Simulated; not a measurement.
# Tl4Mo2F8, a composed functional: a self-consistent calculation at fixed positions

Program: an electronic-structure code (development build), plane waves with its own PAW datasets. The cell is a known structure type with other elements put in, at an estimated volume. It was generated, and needn't be a real material.

## Input

Lengths are in Å, energies in eV and positions fractional. Keys for the starting density, mixing and convergence are left out.

```yaml
crystal:
  lattice:
    - [6.438203, 0.0, 0.0]
    - [-3.219101, 5.575652, 0.0]
    - [0.0, 0.0, 8.325687]
  atoms:
    - { symbol: Tl, position: [0.0, 0.0, 0.0] }
    - { symbol: Tl, position: [0.0, 0.0, 0.5] }
    - { symbol: Tl, position: [0.66667, 0.33333, 0.17374] }
    - { symbol: Tl, position: [0.33333, 0.66667, 0.82626] }
    - { symbol: Mo, position: [0.66667, 0.33333, 0.6878] }
    - { symbol: Mo, position: [0.33333, 0.66667, 0.3122] }
    - { symbol: F, position: [0.66667, 0.33333, 0.478] }
    - { symbol: F, position: [0.33333, 0.66667, 0.522] }
    - { symbol: F, position: [0.1852, 0.8148, 0.235] }
    - { symbol: F, position: [0.1852, 0.3704, 0.235] }
    - { symbol: F, position: [0.6296, 0.8148, 0.235] }
    - { symbol: F, position: [0.8148, 0.1852, 0.765] }
    - { symbol: F, position: [0.3704, 0.1852, 0.765] }
    - { symbol: F, position: [0.8148, 0.6296, 0.765] }
kpoints:
  mp_grid: { grid: [3, 3, 2], shift: [0.0, 0.0, 0.5] }
magnetization:
  spin_polarized: false
scf:
  occupations: { method: fermi_dirac }
  lower_state_search: "off"
hamiltonian:
  pseudopotentials: { kind: paw }
  xc: { exchange: { b88: 0.45, pbe: 0.55 }, correlation: pbe }
basis:
  ecutwfc: 420
```

## Result

- Free energy: -62243.3180 eV per cell, -4445.9513 eV per atom (its zero depends on the PAW datasets)
- Energy extrapolated to zero smearing: -62243.0015 eV per cell
- Valence electrons: 136
- k-points at the start of the run: 4
- Spin: not polarised

Electrons near each atom are the smooth valence density's integral over a sphere (radii in Å: Tl 1.40, Mo 1.40, F 0.96). The spheres may overlap, only waves up to 11 Å⁻¹ are summed, and the values aren't ionic charges.

| Atom | Electrons |
|---|---|
| Tl 1 | 11.15 |
| Tl 2 | 11.14 |
| Tl 3 | 11.17 |
| Tl 4 | 11.17 |
| Mo 5 | 14.54 |
| Mo 6 | 14.54 |
| F 7 | 6.83 |
| F 8 | 6.83 |
| F 9 | 6.80 |
| F 10 | 6.80 |
| F 11 | 6.80 |
| F 12 | 6.80 |
| F 13 | 6.80 |
| F 14 | 6.80 |

Long-wave Fourier components of the smooth valence density, as its integral over the cell times exp(-iG·r), in electrons:

| h k l | d, Å | Re | Im |
|---|---|---|---|
| 0 0 1 | 8.326 | -8.28 | 0.00 |
| 0 1 0 | 5.576 | -5.94 | 0.00 |
| 1 0 0 | 5.576 | -5.94 | 0.00 |
| 1 -1 0 | 5.576 | -5.94 | 0.00 |
| 0 1 1 | 4.633 | 20.2 | 0.00 |
| 0 1 -1 | 4.633 | -8.39 | 0.00 |
| 1 0 1 | 4.633 | -8.39 | 0.00 |
| 1 0 -1 | 4.633 | 20.2 | 0.00 |
| 1 -1 1 | 4.633 | 20.2 | 0.00 |
| 1 -1 -1 | 4.633 | -8.39 | 0.00 |
| 0 0 2 | 4.163 | -30.6 | 0.00 |
| 0 1 2 | 3.336 | 2.97 | 0.00 |
| 0 1 -2 | 3.336 | 35.2 | 0.00 |
| 1 0 2 | 3.336 | 35.2 | 0.00 |

This state isn't known to be the ground state.
